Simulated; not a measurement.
# TiH2Tm2S4Rb2, PBE: a self-consistent calculation at fixed positions

Program: an electronic-structure code (development build), plane waves with its own PAW datasets. The cell is a stack of two films. It was generated, and needn't be a real material.

## Input

Lengths are in Å, energies in eV and positions fractional. Keys for the starting density, mixing and convergence are left out.

```yaml
crystal:
  lattice:
    - [3.552271, -0.021006, -0.022907]
    - [1.794326, -3.133898, 0.009803]
    - [-0.135742, -0.145447, 21.325195]
  atoms:
    - { symbol: Ti, position: [0.784109, 0.0597, 0.046187] }
    - { symbol: H, position: [0.126857, 0.358336, 0.06364] }
    - { symbol: H, position: [0.462926, 0.709275, 0.03429] }
    - { symbol: Tm, position: [0.091679, 0.631315, 0.387837] }
    - { symbol: Tm, position: [0.711706, 0.221062, 0.843346] }
    - { symbol: S, position: [0.70428, 0.229563, 0.483477] }
    - { symbol: S, position: [0.433643, 0.893962, 0.939524] }
    - { symbol: S, position: [0.488179, 0.804603, 0.30511] }
    - { symbol: S, position: [0.082776, 0.580168, 0.757809] }
    - { symbol: Rb, position: [0.870638, 0.189174, 0.178936] }
    - { symbol: Rb, position: [0.429769, 0.828031, 0.601212] }
kpoints:
  mp_grid: { grid: [6, 6, 1], shift: [0.5, 0.0, 0.5] }
magnetization:
  spin_polarized: false
scf:
  occupations: { method: fermi_dirac }
  lower_state_search: "off"
hamiltonian:
  pseudopotentials: { kind: paw }
  xc: pbe
total_charge: -1
basis:
  ecutwfc: 420
```

## Result

- Free energy: -38496.3415 eV per cell, -3499.6674 eV per atom (its zero depends on the PAW datasets)
- Energy extrapolated to zero smearing: -38495.8932 eV per cell
- Valence electrons: 103
- k-points at the start of the run: 18
- Spin: not polarised

Electrons near each atom are the smooth valence density's integral over a sphere (radii in Å: Ti 1.40, H 0.66, Tm 1.40, S 1.32, Rb 1.40). The spheres may overlap, only waves up to 11 Å⁻¹ are summed, and the values aren't ionic charges.

| Atom | Electrons |
|---|---|
| Ti 1 | 10.69 |
| H 2 | 0.65 |
| H 3 | 0.64 |
| Tm 4 | 21.01 |
| Tm 5 | 20.95 |
| S 6 | 5.33 |
| S 7 | 5.29 |
| S 8 | 5.45 |
| S 9 | 5.34 |
| Rb 10 | 7.55 |
| Rb 11 | 7.50 |

Long-wave Fourier components of the smooth valence density, as its integral over the cell times exp(-iG·r), in electrons:

| h k l | d, Å | Re | Im |
|---|---|---|---|
| 0 0 1 | 21.322 | 3.10 | -0.56 |
| 0 0 2 | 10.661 | 3.00 | 29.8 |
| 0 0 3 | 7.107 | -5.74 | -14.5 |
| 0 0 4 | 5.331 | -24.7 | -14.9 |
| 0 0 5 | 4.264 | 24.0 | -11.7 |
| 0 0 6 | 3.554 | 5.59 | -21.3 |
| 0 1 0 | 3.123 | 2.95 | -3.75 |
| 1 1 0 | 3.103 | 18.5 | 20.4 |
| 0 1 1 | 3.096 | 30.6 | -16.6 |
| 0 1 -1 | 3.084 | 1.76 | -26.4 |
| 1 1 -1 | 3.073 | 8.43 | -10.5 |
| 1 0 0 | 3.072 | 6.30 | 14.6 |
| 1 1 1 | 3.069 | 15.6 | 5.00 |
| 1 0 -1 | 3.048 | 3.86 | 33.6 |

This state isn't known to be the ground state.
